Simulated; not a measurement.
# KScO2, HSE06: a self-consistent calculation at fixed positions

Program: an electronic-structure code (development build), plane waves with its own PAW datasets. The cell is a known structure type with other elements put in, at an estimated volume. It was generated, and needn't be a real material.

## Input

Lengths are in Å, energies in eV and positions fractional. Keys for the starting density, mixing and convergence are left out.

```yaml
crystal:
  lattice:
    - [3.430213, 0.0, 0.0]
    - [-1.715107, 2.970656, 0.0]
    - [0.0, -1.980434, 5.875925]
  atoms:
    - { symbol: K, position: [0.5, 0.0, 0.5] }
    - { symbol: Sc, position: [0.0, 0.0, 0.0] }
    - { symbol: O, position: [0.262, 0.524, 0.786] }
    - { symbol: O, position: [0.738, 0.476, 0.214] }
kpoints:
  mp_grid: { grid: [4, 5, 2], shift: [0, 0, 0] }
magnetization:
  spin_polarized: false
scf:
  occupations: { method: fermi_dirac }
hamiltonian:
  pseudopotentials: { kind: paw }
  xc: hse06
basis:
  ecutwfc: 420
```

## Result

The hybrid ran on the mesh above. Its free energy and density were then corrected to a 6×6×3 mesh, by adding the change that a PBE run showed between the two meshes.

- Free energy: -4814.2642 eV per cell, -1203.5660 eV per atom (its zero depends on the PAW datasets)
- Valence electrons: 32
- k-points at the start of the run: 22
- Spin: not polarised

Electrons near each atom are the smooth valence density's integral over a sphere (radii in Å: K 1.40, Sc 1.40, O 0.95). The spheres may overlap, only waves up to 11 Å⁻¹ are summed, and the values aren't ionic charges.

| Atom | Electrons |
|---|---|
| K 1 | 7.98 |
| Sc 2 | 9.30 |
| O 3 | 5.64 |
| O 4 | 5.64 |

Long-wave Fourier components of the smooth valence density, as its integral over the cell times exp(-iG·r), in electrons:

| h k l | d, Å | Re | Im |
|---|---|---|---|
| 0 0 1 | 5.876 | 4.12 | 0.00 |
| 0 0 2 | 2.938 | 2.96 | 0.00 |
| 0 1 -1 | 2.929 | 0.36 | 0.00 |
| 1 0 0 | 2.929 | 0.36 | 0.00 |
| 1 -1 0 | 2.929 | 0.36 | 0.00 |
| 0 1 0 | 2.815 | 1.96 | 0.00 |
| 1 0 -1 | 2.815 | 1.96 | 0.00 |
| 1 -1 1 | 2.815 | 1.96 | 0.00 |
| 0 1 -2 | 2.463 | 16.8 | 0.00 |
| 1 0 1 | 2.463 | 16.8 | 0.00 |
| 1 -1 -1 | 2.463 | 16.8 | 0.00 |
| 0 1 1 | 2.272 | -1.54 | 0.00 |
| 1 0 -2 | 2.272 | -1.54 | 0.00 |
| 1 -1 2 | 2.272 | -1.54 | 0.00 |

This state isn't known to be the ground state.
